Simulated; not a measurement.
# Ti, a composed functional +U: a self-consistent calculation at fixed positions

Program: an electronic-structure code (development build), plane waves with its own PAW datasets. The cell is a known structure type with other elements put in, then strained and with its atoms displaced. It was generated, and needn't be a real material.

## Input

Lengths are in Å, energies in eV and positions fractional. Keys for the starting density, mixing and convergence are left out.

```yaml
crystal:
  lattice:
    - [-1.675856, 1.68997, 1.378357]
    - [1.673871, -1.706056, 1.395451]
    - [1.700845, 1.731046, -1.397857]
  atoms:
    - { symbol: Ti, position: [0.970492, 0.962646, 0.996005] }
kpoints:
  mp_grid: { grid: [8, 8, 7], shift: [0.0, 0.0, 0.5] }
magnetization:
  spin_polarized: true
scf:
  occupations: { method: gaussian, width: 0.117 }
hamiltonian:
  pseudopotentials: { kind: paw }
  xc: { exchange: r2scan, correlation: pbe }
  hubbard:
    projectors: all-electron-ortho-atomic
    sites: [{ species: Ti, l: d, u_eff: 2.17 }]
basis:
  ecutwfc: 500
```

## Result

- Free energy: -2501.8353 eV per cell, -2501.8353 eV per atom (its zero depends on the PAW datasets)
- Energy extrapolated to zero smearing: -2501.8327 eV per cell
- Valence electrons: 12
- k-points at the start of the run: 226
- Spin: collinear
- Total spin moment of the cell: about 1.6 μB

Electrons near each atom are the smooth valence density's integral over a sphere (radii in Å: Ti 1.40). The spheres may overlap, only waves up to 11 Å⁻¹ are summed, and the values aren't ionic charges. The spin moments are the program's own, from other spheres that don't overlap.

| Atom | Electrons | Spin moment, μB |
|---|---|---|
| Ti 1 | 11.08 | 1.23 |

Eigenvalues of the Hubbard occupation matrices (spin up; spin down):

- Ti 1 3d: 0.24 0.41 0.43 0.48 0.66; 0.04 0.11 0.13 0.20 0.27

Long-wave Fourier components of the smooth valence density, as its integral over the cell times exp(-iG·r), in electrons:

| h k l | d, Å | Re | Im |
|---|---|---|---|
| 0 0 1 | 2.420 | 5.92 | 0.15 |
| 1 -1 0 | 2.385 | 5.83 | -0.29 |
| 0 1 -1 | 2.167 | 5.17 | 1.10 |
| 1 0 -1 | 2.144 | 5.16 | 0.83 |
| 1 0 0 | 2.142 | 5.13 | 0.96 |
| 0 1 0 | 2.141 | 5.08 | 1.22 |
| 1 -1 1 | 1.710 | 3.89 | -0.09 |
| 1 -1 -1 | 1.687 | 3.79 | -0.28 |
| 1 1 -1 | 1.387 | 2.36 | 0.98 |
| 0 1 -2 | 1.349 | 2.32 | 0.43 |
| 1 0 -2 | 1.338 | 2.28 | 0.31 |
| 1 0 1 | 1.337 | 2.25 | 0.48 |
| 1 -2 1 | 1.336 | 2.22 | -0.59 |
| 0 1 1 | 1.331 | 2.19 | 0.58 |

This state isn't known to be the ground state.
